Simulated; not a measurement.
# F4S2Pr3, PBE: a self-consistent calculation at fixed positions

Program: an electronic-structure code (development build), plane waves with its own PAW datasets. The cell is a known structure type with other elements put in, at an estimated volume. It was generated, and needn't be a real material.

## Input

Lengths are in Å, energies in eV and positions fractional. Keys for the starting density, mixing and convergence are left out.

```yaml
crystal:
  lattice:
    - [0.0, 4.01007925, 0.0]
    - [4.01007925, 0.0, 0.0]
    - [2.00503963, 2.00503963, -9.82266625]
  atoms:
    - { symbol: F, position: [0.9201, 0.4201, 0.1598] }
    - { symbol: F, position: [0.4201, 0.9201, 0.1598] }
    - { symbol: F, position: [0.0799, 0.5799, 0.8402] }
    - { symbol: F, position: [0.5799, 0.0799, 0.8402] }
    - { symbol: S, position: [0.1913, 0.1913, 0.6174] }
    - { symbol: S, position: [0.8087, 0.8087, 0.3826] }
    - { symbol: Pr, position: [0.0, 0.0, 0.0] }
    - { symbol: Pr, position: [0.34054, 0.34054, 0.31892] }
    - { symbol: Pr, position: [0.65946, 0.65946, 0.68108] }
kpoints:
  mp_grid: { grid: [5, 5, 2], shift: [0.0, 0.0, 0.0] }
magnetization:
  spin_polarized: true
scf:
  occupations: { method: fermi_dirac }
hamiltonian:
  pseudopotentials: { kind: paw }
  xc: pbe
total_charge: 1
basis:
  ecutwfc: 420
```

## Result

- Free energy: -25870.1486 eV per cell, -2874.4610 eV per atom (its zero depends on the PAW datasets)
- Energy extrapolated to zero smearing: -25869.8838 eV per cell
- Valence electrons: 78
- k-points at the start of the run: 18
- Spin: collinear
- Total spin moment of the cell: about 6.0 μB

Electrons near each atom are the smooth valence density's integral over a sphere (radii in Å: F 0.96, S 1.32, Pr 1.40). The spheres may overlap, only waves up to 11 Å⁻¹ are summed, and the values aren't ionic charges. The spin moments are the program's own, from other spheres that don't overlap.

| Atom | Electrons | Spin moment, μB |
|---|---|---|
| F 1 | 6.70 | 0.00 |
| F 2 | 6.70 | 0.00 |
| F 3 | 6.70 | 0.00 |
| F 4 | 6.70 | 0.00 |
| S 5 | 5.35 | -0.08 |
| S 6 | 5.35 | -0.08 |
| Pr 7 | 10.25 | 2.18 |
| Pr 8 | 10.26 | 1.85 |
| Pr 9 | 10.26 | 1.85 |

Long-wave Fourier components of the smooth valence density, as its integral over the cell times exp(-iG·r), in electrons:

| h k l | d, Å | Re | Im |
|---|---|---|---|
| 0 0 1 | 9.823 | 8.14 | 0.00 |
| 0 0 2 | 4.911 | -12.8 | 0.00 |
| 0 1 0 | 3.929 | 2.33 | 0.00 |
| 1 0 0 | 3.929 | 2.33 | 0.00 |
| 0 1 1 | 3.929 | 2.33 | 0.00 |
| 1 0 1 | 3.929 | 2.33 | 0.00 |
| 0 1 -1 | 3.420 | 13.9 | 0.00 |
| 1 0 -1 | 3.420 | 13.9 | 0.00 |
| 0 1 2 | 3.420 | 13.9 | 0.00 |
| 1 0 2 | 3.420 | 13.9 | 0.00 |
| 0 0 3 | 3.274 | -0.69 | 0.00 |
| 1 1 1 | 2.836 | -0.95 | 0.00 |
| 1 -1 0 | 2.836 | -0.95 | 0.00 |
| 0 1 -2 | 2.807 | 6.78 | 0.00 |

This state isn't known to be the ground state. An open f shell has many self-consistent states, and a run often ends in a higher one.
